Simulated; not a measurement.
# Au5Cl, LDA with spin-orbit coupling: a self-consistent calculation at fixed positions

Program: an electronic-structure code (development build), plane waves with its own PAW datasets. The cell is a known structure type with other elements put in, at an estimated volume. It was generated, and needn't be a real material.

## Input

Lengths are in Å, energies in eV and positions fractional. Keys for the starting density, mixing and convergence are left out.

```yaml
crystal:
  lattice:
    - [0.0, 3.835672, 3.835672]
    - [3.835672, 0.0, 3.835672]
    - [3.835672, 3.835672, 0.0]
  atoms:
    - { symbol: Au, position: [0.25, 0.25, 0.25] }
    - { symbol: Cl, position: [0.0, 0.0, 0.0] }
    - { symbol: Au, position: [0.625, 0.625, 0.625] }
    - { symbol: Au, position: [0.125, 0.625, 0.625] }
    - { symbol: Au, position: [0.625, 0.625, 0.125] }
    - { symbol: Au, position: [0.625, 0.125, 0.625] }
kpoints:
  mp_grid: { grid: [4, 4, 4], shift: [0.0, 0.0, 0.0] }
magnetization:
  noncollinear: true
  spin_orbit: true
scf:
  occupations: { method: fermi_dirac }
hamiltonian:
  pseudopotentials: { kind: paw_fr }
  xc: lda
basis:
  ecutwfc: 420
```

## Result

- Free energy: -65546.9599 eV per cell, -10924.4933 eV per atom (its zero depends on the PAW datasets)
- Energy extrapolated to zero smearing: -65546.9234 eV per cell
- Valence electrons: 102
- k-points at the start of the run: 8
- Spin: spinor wavefunctions, with every site's spin moment under 0.01 μB

Electrons near each atom are the smooth valence density's integral over a sphere (radii in Å: Au 1.40, Cl 1.28). The spheres may overlap, only waves up to 11 Å⁻¹ are summed, and the values aren't ionic charges.

| Atom | Electrons |
|---|---|
| Au 1 | 17.54 |
| Cl 2 | 6.03 |
| Au 3 | 17.91 |
| Au 4 | 17.91 |
| Au 5 | 17.91 |
| Au 6 | 17.91 |

Long-wave Fourier components of the smooth valence density, as its integral over the cell times exp(-iG·r), in electrons:

| h k l | d, Å | Re | Im |
|---|---|---|---|
| 1 1 1 | 4.429 | -16.1 | -6.20 |
| 0 1 0 | 4.429 | -16.1 | 6.20 |
| 1 0 0 | 4.429 | -16.1 | 6.20 |
| 0 0 1 | 4.429 | -16.1 | 6.20 |
| 0 1 1 | 3.836 | -9.36 | 0.00 |
| 1 0 1 | 3.836 | -9.36 | 0.00 |
| 1 1 0 | 3.836 | -9.36 | 0.00 |
| 1 2 1 | 2.712 | 13.5 | 0.00 |
| 2 1 1 | 2.712 | 13.5 | 0.00 |
| 1 1 2 | 2.712 | 13.5 | 0.00 |
| 1 -1 0 | 2.712 | 13.5 | 0.00 |
| 0 1 -1 | 2.712 | 13.5 | 0.00 |
| 1 0 -1 | 2.712 | 13.5 | 0.00 |
| 1 2 0 | 2.313 | 14.5 | 21.2 |

This state isn't known to be the ground state.
